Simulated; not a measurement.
# Br2FRb4, HSE06: a self-consistent calculation at fixed positions

Program: an electronic-structure code (development build), plane waves with its own PAW datasets. The cell is a known structure type with other elements put in, then strained and with its atoms displaced. It was generated, and needn't be a real material.

## Input

Lengths are in Å, energies in eV and positions fractional. Keys for the starting density, mixing and convergence are left out.

```yaml
crystal:
  lattice:
    - [0.009098, 5.357542, -0.019602]
    - [5.360175, 0.009098, -0.014034]
    - [2.706872, 2.714376, -8.490615]
  atoms:
    - { symbol: Br, position: [0.348407, 0.367584, 0.292546] }
    - { symbol: Br, position: [0.643041, 0.654055, 0.712942] }
    - { symbol: F, position: [0.003076, 0.0174, 0.001108] }
    - { symbol: Rb, position: [0.161601, 0.15346, 0.687746] }
    - { symbol: Rb, position: [0.847361, 0.841093, 0.315544] }
    - { symbol: Rb, position: [0.511109, 0.002304, 0.996979] }
    - { symbol: Rb, position: [0.990869, 0.500647, 0.997016] }
kpoints:
  mp_grid: { grid: [2, 2, 1], shift: [0, 0, 0] }
magnetization:
  spin_polarized: false
scf:
  occupations: { method: methfessel_paxton, width: 0.0306 }
hamiltonian:
  pseudopotentials: { kind: paw }
  xc: hse06
basis:
  ecutwfc: 420
```

## Result

The hybrid ran on the mesh above. Its free energy and density were then corrected to a 4×4×2 mesh, by adding the change that a PBE run showed between the two meshes.

- Free energy: -19465.8327 eV per cell, -2780.8332 eV per atom (its zero depends on the PAW datasets)
- Valence electrons: 57
- k-points at the start of the run: 4
- Spin: not polarised

Electrons near each atom are the smooth valence density's integral over a sphere (radii in Å: Br 1.40, F 0.96, Rb 1.40). The spheres may overlap, only waves up to 11 Å⁻¹ are summed, and the values aren't ionic charges.

| Atom | Electrons |
|---|---|
| Br 1 | 6.08 |
| Br 2 | 6.08 |
| F 3 | 6.75 |
| Rb 4 | 7.47 |
| Rb 5 | 7.47 |
| Rb 6 | 7.48 |
| Rb 7 | 7.49 |

Long-wave Fourier components of the smooth valence density, as its integral over the cell times exp(-iG·r), in electrons:

| h k l | d, Å | Re | Im |
|---|---|---|---|
| 0 0 1 | 8.473 | 13.3 | 0.36 |
| 1 0 1 | 5.119 | 7.21 | 0.31 |
| 0 1 1 | 5.118 | 7.26 | -0.23 |
| 0 1 0 | 5.103 | 7.13 | -0.21 |
| 1 0 0 | 5.098 | 7.51 | 0.33 |
| 0 0 2 | 4.237 | 1.81 | 0.80 |
| 1 0 2 | 3.901 | 3.23 | 0.94 |
| 0 1 2 | 3.898 | 3.28 | -1.58 |
| 0 1 -1 | 3.878 | 3.31 | -1.38 |
| 1 0 -1 | 3.873 | 3.30 | 1.14 |
| 1 1 1 | 3.796 | 14.4 | -1.59 |
| 1 -1 0 | 3.783 | 14.3 | 0.82 |
| 1 1 2 | 3.475 | -9.45 | -0.81 |
| 1 -1 1 | 3.456 | -9.09 | 0.36 |

This state isn't known to be the ground state.
